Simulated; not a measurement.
# F3Bi, a composed functional: a self-consistent calculation at fixed positions

Program: an electronic-structure code (development build), plane waves with its own PAW datasets. The cell is strained, with displaced atoms. It was generated, and needn't be a real material.

## Input

Lengths are in Å, energies in eV and positions fractional. Keys for the starting density, mixing and convergence are left out.

```yaml
crystal:
  lattice:
    - [-0.011825, 2.790874, 2.807208]
    - [2.93297, -0.040946, 2.83633]
    - [2.900738, 2.787764, -0.008715]
  atoms:
    - { symbol: F, position: [0.294095, 0.188628, 0.238967] }
    - { symbol: F, position: [0.802447, 0.80052, 0.629513] }
    - { symbol: Bi, position: [0.077641, 0.053238, 0.913719] }
    - { symbol: F, position: [0.499468, 0.463157, 0.55343] }
kpoints:
  mp_grid: { grid: [3, 3, 3], shift: [0, 0, 0] }
magnetization:
  spin_polarized: false
scf:
  occupations: { method: gaussian, width: 0.0134 }
hamiltonian:
  pseudopotentials: { kind: paw }
  xc:
    exchange: pbe
    correlation: pbe
    exx: { coeff: 0.313, omega: 0.32 }
basis:
  ecutwfc: 420
```

## Result

The hybrid ran on the mesh above. Its free energy and density were then corrected to a 6×5×6 mesh, by adding the change that a PBE run showed between the two meshes.

- Free energy: -14825.0935 eV per cell, -3706.2734 eV per atom (its zero depends on the PAW datasets)
- Valence electrons: 36
- k-points at the start of the run: 14
- Spin: not polarised

Electrons near each atom are the smooth valence density's integral over a sphere (radii in Å: F 0.96, Bi 1.40). The spheres may overlap, only waves up to 11 Å⁻¹ are summed, and the values aren't ionic charges.

| Atom | Electrons |
|---|---|
| F 1 | 6.80 |
| F 2 | 6.78 |
| Bi 3 | 12.38 |
| F 4 | 6.77 |

Long-wave Fourier components of the smooth valence density, as its integral over the cell times exp(-iG·r), in electrons:

| h k l | d, Å | Re | Im |
|---|---|---|---|
| 0 1 0 | 3.332 | 6.43 | -4.00 |
| 1 0 0 | 3.287 | 1.98 | -4.06 |
| 0 0 1 | 3.283 | -1.82 | 4.71 |
| 1 1 1 | 3.268 | 1.94 | -1.76 |
| 0 1 1 | 2.922 | 3.07 | -3.72 |
| 1 1 0 | 2.826 | 0.68 | -1.43 |
| 1 0 1 | 2.809 | 2.30 | -2.46 |
| 1 -1 0 | 2.041 | 16.1 | -4.24 |
| 1 2 1 | 2.039 | 15.4 | -0.78 |
| 1 0 -1 | 2.025 | 12.0 | -7.57 |
| 1 1 2 | 2.010 | 14.6 | 3.56 |
| 0 1 -1 | 2.006 | 12.1 | -3.59 |
| 2 1 1 | 1.979 | 15.0 | -4.68 |
| 0 2 1 | 1.764 | -2.02 | -2.02 |

This state isn't known to be the ground state.
